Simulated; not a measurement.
# TlHgSi3O6, r2SCAN: a self-consistent calculation at fixed positions

Program: an electronic-structure code (development build), plane waves with its own PAW datasets. The cell is a known structure type with other elements put in, at an estimated volume. It was generated, and needn't be a real material.

## Input

Lengths are in Å, energies in eV and positions fractional. Keys for the starting density, mixing and convergence are left out.

```yaml
crystal:
  lattice:
    - [5.751064, 0.0, 0.0]
    - [0.0, 5.751064, 0.0]
    - [0.0, 0.0, 5.751064]
  atoms:
    - { symbol: Tl, position: [0.0, 0.0, 0.0] }
    - { symbol: Hg, position: [0.5, 0.5, 0.5] }
    - { symbol: Si, position: [0.0, 0.5, 0.5] }
    - { symbol: Si, position: [0.5, 0.0, 0.5] }
    - { symbol: Si, position: [0.5, 0.5, 0.0] }
    - { symbol: O, position: [0.0, 0.24, 0.5] }
    - { symbol: O, position: [0.0, 0.76, 0.5] }
    - { symbol: O, position: [0.5, 0.0, 0.24] }
    - { symbol: O, position: [0.5, 0.0, 0.76] }
    - { symbol: O, position: [0.24, 0.5, 0.0] }
    - { symbol: O, position: [0.76, 0.5, 0.0] }
kpoints:
  mp_grid: { grid: [3, 3, 3], shift: [0.0, 0.0, 0.0] }
magnetization:
  spin_polarized: false
scf:
  occupations: { method: fermi_dirac }
  lower_state_search: "off"
hamiltonian:
  pseudopotentials: { kind: paw }
  xc: r2scan
basis:
  ecutwfc: 500
```

## Result

- Free energy: -30610.7918 eV per cell, -2782.7993 eV per atom (its zero depends on the PAW datasets)
- Energy extrapolated to zero smearing: -30610.7070 eV per cell
- Valence electrons: 81
- k-points at the start of the run: 4
- Spin: not polarised

Electrons near each atom are the smooth valence density's integral over a sphere (radii in Å: Tl 1.40, Hg 1.40, Si 1.40, O 0.95). The spheres may overlap, only waves up to 11 Å⁻¹ are summed, and the values aren't ionic charges.

| Atom | Electrons |
|---|---|
| Tl 1 | 11.08 |
| Hg 2 | 18.61 |
| Si 3 | 6.17 |
| Si 4 | 6.17 |
| Si 5 | 6.17 |
| O 6 | 5.78 |
| O 7 | 5.78 |
| O 8 | 5.78 |
| O 9 | 5.78 |
| O 10 | 5.78 |
| O 11 | 5.78 |

Long-wave Fourier components of the smooth valence density, as its integral over the cell times exp(-iG·r), in electrons:

| h k l | d, Å | Re | Im |
|---|---|---|---|
| 0 0 1 | 5.751 | -8.53 | 0.00 |
| 0 1 0 | 5.751 | -8.53 | 0.00 |
| 1 0 0 | 5.751 | -8.53 | 0.00 |
| 0 1 1 | 4.067 | 12.0 | 0.00 |
| 0 1 -1 | 4.067 | 12.0 | 0.00 |
| 1 0 1 | 4.067 | 12.0 | 0.00 |
| 1 0 -1 | 4.067 | 12.0 | 0.00 |
| 1 1 0 | 4.067 | 12.0 | 0.00 |
| 1 -1 0 | 4.067 | 12.0 | 0.00 |
| 1 1 1 | 3.320 | -4.13 | 0.00 |
| 1 1 -1 | 3.320 | -4.13 | 0.00 |
| 1 -1 1 | 3.320 | -4.13 | 0.00 |
| 1 -1 -1 | 3.320 | -4.13 | 0.00 |
| 0 0 2 | 2.876 | 29.8 | 0.00 |

This state isn't known to be the ground state.
